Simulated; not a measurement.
# Br2O2Sc2, r2SCAN: a self-consistent calculation at fixed positions

Program: an electronic-structure code (development build), plane waves with its own PAW datasets. The cell is strained, with displaced atoms. It was generated, and needn't be a real material.

## Input

Lengths are in Å, energies in eV and positions fractional. Keys for the starting density, mixing and convergence are left out.

```yaml
crystal:
  lattice:
    - [3.654606, 0.045326, -0.0051]
    - [0.050481, 4.029472, 0.025964]
    - [-0.012496, 0.057123, 8.780505]
  atoms:
    - { symbol: Br, position: [0.256723, 0.23849, 0.167607] }
    - { symbol: Br, position: [0.787352, 0.775172, 0.863147] }
    - { symbol: O, position: [0.77573, 0.801591, 0.501296] }
    - { symbol: O, position: [0.220806, 0.228362, 0.54087] }
    - { symbol: Sc, position: [0.790318, 0.268011, 0.40543] }
    - { symbol: Sc, position: [0.184659, 0.765794, 0.611841] }
kpoints:
  mp_grid: { grid: [5, 5, 2], shift: [0.5, 0.0, 0.0] }
magnetization:
  spin_polarized: false
scf:
  occupations: { method: cold, width: 0.2706 }
  lower_state_search: "off"
hamiltonian:
  pseudopotentials: { kind: paw }
  xc: r2scan
basis:
  ecutwfc: 500
```

## Result

- Free energy: -11015.7087 eV per cell, -1835.9515 eV per atom (its zero depends on the PAW datasets)
- Energy extrapolated to zero smearing: -11015.7087 eV per cell
- Valence electrons: 48
- k-points at the start of the run: 26
- Spin: not polarised

Electrons near each atom are the smooth valence density's integral over a sphere (radii in Å: Br 1.40, O 0.95, Sc 1.40). The spheres may overlap, only waves up to 11 Å⁻¹ are summed, and the values aren't ionic charges.

| Atom | Electrons |
|---|---|
| Br 1 | 6.08 |
| Br 2 | 6.10 |
| O 3 | 5.85 |
| O 4 | 5.79 |
| Sc 5 | 9.73 |
| Sc 6 | 10.28 |

Long-wave Fourier components of the smooth valence density, as the integral over the cell of the density times exp(-iG·r), in electrons:

| h k l | d, Å | Re | Im |
|---|---|---|---|
| 0 0 1 | 8.780 | -20.0 | 1.76 |
| 0 0 2 | 4.390 | 11.2 | -2.55 |
| 0 1 0 | 4.028 | 3.32 | -0.23 |
| 0 1 1 | 3.679 | -15.5 | 2.46 |
| 1 0 0 | 3.654 | 7.25 | 0.24 |
| 0 1 -1 | 3.643 | 12.0 | -0.20 |
| 1 0 -1 | 3.377 | -7.91 | -2.13 |
| 1 0 1 | 3.370 | -1.56 | 1.49 |
| 0 1 2 | 2.987 | 6.30 | -1.17 |
| 0 1 -2 | 2.949 | -3.05 | 1.43 |
| 0 0 3 | 2.927 | -8.55 | 4.13 |
| 1 0 -2 | 2.813 | 19.6 | 3.44 |
| 1 0 2 | 2.804 | -14.8 | 2.01 |
| 1 1 0 | 2.741 | -1.52 | 1.23 |

This state isn't known to be the ground state.
